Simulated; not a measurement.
# Cu3Te4Nb, PBEsol with spin-orbit coupling: a self-consistent calculation at fixed positions

Program: an electronic-structure code (development build), plane waves with its own PAW datasets. The cell is a crystal's, with a point defect. It was generated, and needn't be a real material.

## Input

Lengths are in Å, energies in eV and positions fractional. Keys for the starting density, mixing and convergence are left out.

```yaml
crystal:
  lattice:
    - [6.212407, 0.056244, 0.016899]
    - [0.056244, 6.175224, 0.040445]
    - [0.016899, 0.040445, 6.176899]
  atoms:
    - { symbol: Cu, position: [0.484944, 0.000943, 0.025428], spin: 1, spin_axis: [0.29286, 0.06845, -0.9537] }
    - { symbol: Cu, position: [0.970469, 0.494202, 0.014444], spin: 1, spin_axis: [0.29286, 0.06845, -0.9537] }
    - { symbol: Cu, position: [0.993288, 0.996406, 0.490659], spin: 1, spin_axis: [0.29286, 0.06845, -0.9537] }
    - { symbol: Te, position: [0.010267, 0.998048, 0.989961] }
    - { symbol: Te, position: [0.230216, 0.237037, 0.235407] }
    - { symbol: Te, position: [0.231311, 0.746958, 0.762191] }
    - { symbol: Nb, position: [0.748712, 0.752137, 0.244223], spin: 1, spin_axis: [0.29286, 0.06845, -0.9537] }
    - { symbol: Te, position: [0.755074, 0.250598, 0.742355] }
kpoints:
  mp_grid: { grid: [3, 3, 3], shift: [0.5, 0.0, 0.0] }
magnetization:
  noncollinear: true
  spin_orbit: true
scf:
  occupations: { method: fermi_dirac, width: 0.0964 }
hamiltonian:
  pseudopotentials: { kind: paw_fr }
  xc: pbesol
basis:
  ecutwfc: 420
```

## Result

- Free energy: -51872.5064 eV per cell, -6484.0633 eV per atom (its zero depends on the PAW datasets)
- Energy extrapolated to zero smearing: -51872.4117 eV per cell
- Valence electrons: 134
- k-points at the start of the run: 27
- Spin: spinor wavefunctions
- Total spin moment of the cell: about (-0.3, 2.3, 1.8) μB

Electrons near each atom are the smooth valence density's integral over a sphere (radii in Å: Cu 1.40, Te 1.40, Nb 1.40). The spheres may overlap, only waves up to 11 Å⁻¹ are summed, and the values aren't ionic charges. The spin moments are the program's own, under a smooth weight round each atom that overlaps its neighbours', so an atom can show some of a neighbour's spin and they needn't add up to the total.

| Atom | Electrons | Spin moment (x, y, z), μB |
|---|---|---|
| Cu 1 | 18.51 | -0.01, 0.08, 0.06 |
| Cu 2 | 18.55 | -0.01, 0.10, 0.07 |
| Cu 3 | 18.51 | -0.01, 0.08, 0.06 |
| Te 4 | 14.42 | 0.00, 0.02, 0.01 |
| Te 5 | 14.26 | 0.00, 0.02, 0.02 |
| Te 6 | 14.18 | 0.00, 0.03, 0.01 |
| Nb 7 | 11.19 | -0.12, 1.10, 0.82 |
| Te 8 | 14.13 | 0.00, 0.03, 0.02 |

Long-wave Fourier components of the smooth valence density, as its integral over the cell times exp(-iG·r), in electrons:

| h k l | d, Å | Re | Im |
|---|---|---|---|
| 1 0 0 | 6.212 | 34.9 | -1.23 |
| 0 0 1 | 6.176 | 33.2 | -1.64 |
| 0 1 0 | 6.174 | 32.4 | -3.07 |
| 1 1 0 | 4.419 | -1.22 | -5.70 |
| 0 1 1 | 4.395 | -7.54 | -2.91 |
| 1 0 1 | 4.391 | -7.25 | -0.93 |
| 1 0 -1 | 4.368 | -1.82 | -3.32 |
| 1 -1 0 | 4.340 | -7.32 | -4.87 |
| 0 1 -1 | 4.338 | -1.94 | 2.76 |
| 1 1 1 | 3.616 | -40.1 | 37.2 |
| 1 1 -1 | 3.572 | -32.9 | -49.8 |
| 1 -1 -1 | 3.560 | -35.5 | 31.2 |
| 1 -1 1 | 3.542 | -33.6 | -41.0 |
| 2 0 0 | 3.106 | 17.1 | 4.24 |

This state isn't known to be the ground state.
